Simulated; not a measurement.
# Ce3Pd3In3, a composed functional +U: a self-consistent calculation at fixed positions

Program: an electronic-structure code (development build), plane waves with its own PAW datasets. The cell is a known structure type with other elements put in, then strained and with its atoms displaced. It was generated, and needn't be a real material.

## Input

Lengths are in Å, energies in eV and positions fractional. Keys for the starting density, mixing and convergence are left out.

```yaml
crystal:
  lattice:
    - [3.593496, 6.427245, 0.015129]
    - [-3.572379, 6.415053, -0.057152]
    - [0.039962, -0.013414, 4.035923]
  atoms:
    - { symbol: Ce, position: [0.579301, 0.406478, 0.478528] }
    - { symbol: Ce, position: [0.404177, 0.004852, 0.490618] }
    - { symbol: Ce, position: [0.98737, 0.584419, 0.503706] }
    - { symbol: Pd, position: [0.988576, 0.99046, 0.534176] }
    - { symbol: Pd, position: [0.333, 0.33624, 0.014511] }
    - { symbol: Pd, position: [0.681605, 0.653572, 0.990453] }
    - { symbol: In, position: [0.248955, 0.761441, 0.024713] }
    - { symbol: In, position: [0.766469, 0.992553, 0.001514] }
    - { symbol: In, position: [0.986799, 0.253088, 0.034078] }
kpoints:
  mp_grid: { grid: [3, 3, 5], shift: [0.0, 0.0, 0.0] }
magnetization:
  spin_polarized: false
scf:
  occupations: { method: methfessel_paxton, width: 0.0182 }
hamiltonian:
  pseudopotentials: { kind: paw }
  xc: { exchange: r2scan, correlation: pbe }
  hubbard:
    projectors: all-electron-ortho-atomic
    sites: [{ species: Ce, l: f, u_eff: 4.36 }]
basis:
  ecutwfc: 500
```

## Result

- Free energy: -57557.6261 eV per cell, -6395.2918 eV per atom (its zero depends on the PAW datasets)
- Energy extrapolated to zero smearing: -57557.6263 eV per cell
- Valence electrons: 129
- k-points at the start of the run: 23
- Spin: not polarised

Electrons near each atom are the smooth valence density's integral over a sphere (radii in Å: Ce 1.40, Pd 1.40, In 1.40). The spheres may overlap, only waves up to 11 Å⁻¹ are summed, and the values aren't ionic charges.

| Atom | Electrons |
|---|---|
| Ce 1 | 9.37 |
| Ce 2 | 9.33 |
| Ce 3 | 9.38 |
| Pd 4 | 17.66 |
| Pd 5 | 17.52 |
| Pd 6 | 17.56 |
| In 7 | 11.74 |
| In 8 | 11.80 |
| In 9 | 11.76 |

Eigenvalues of the Hubbard occupation matrices (for one spin):

- Ce 1 4f: 0.01 0.01 0.01 0.02 0.02 0.02 0.33
- Ce 2 4f: 0.01 0.01 0.01 0.01 0.01 0.02 0.35
- Ce 3 4f: 0.01 0.01 0.01 0.02 0.03 0.03 0.29

Long-wave Fourier components of the smooth valence density, as its integral over the cell times exp(-iG·r), in electrons:

| h k l | d, Å | Re | Im |
|---|---|---|---|
| 1 1 0 | 6.421 | 5.57 | 1.47 |
| 1 0 0 | 6.266 | 7.21 | 2.63 |
| 0 1 0 | 6.248 | 3.93 | 0.17 |
| 0 0 1 | 4.035 | 22.1 | -2.17 |
| 2 1 0 | 3.680 | 22.9 | -5.00 |
| 1 2 0 | 3.669 | 25.7 | 8.45 |
| 1 -1 0 | 3.582 | 24.3 | 2.76 |
| 1 1 -1 | 3.427 | -11.2 | -2.67 |
| 0 1 -1 | 3.422 | -11.1 | -3.27 |
| 1 0 1 | 3.415 | -14.2 | 2.72 |
| 1 1 1 | 3.406 | -12.5 | -0.83 |
| 1 0 -1 | 3.371 | -8.49 | -1.77 |
| 0 1 1 | 3.358 | -16.5 | 2.63 |
| 2 2 0 | 3.211 | 1.54 | 3.94 |

This state isn't known to be the ground state.
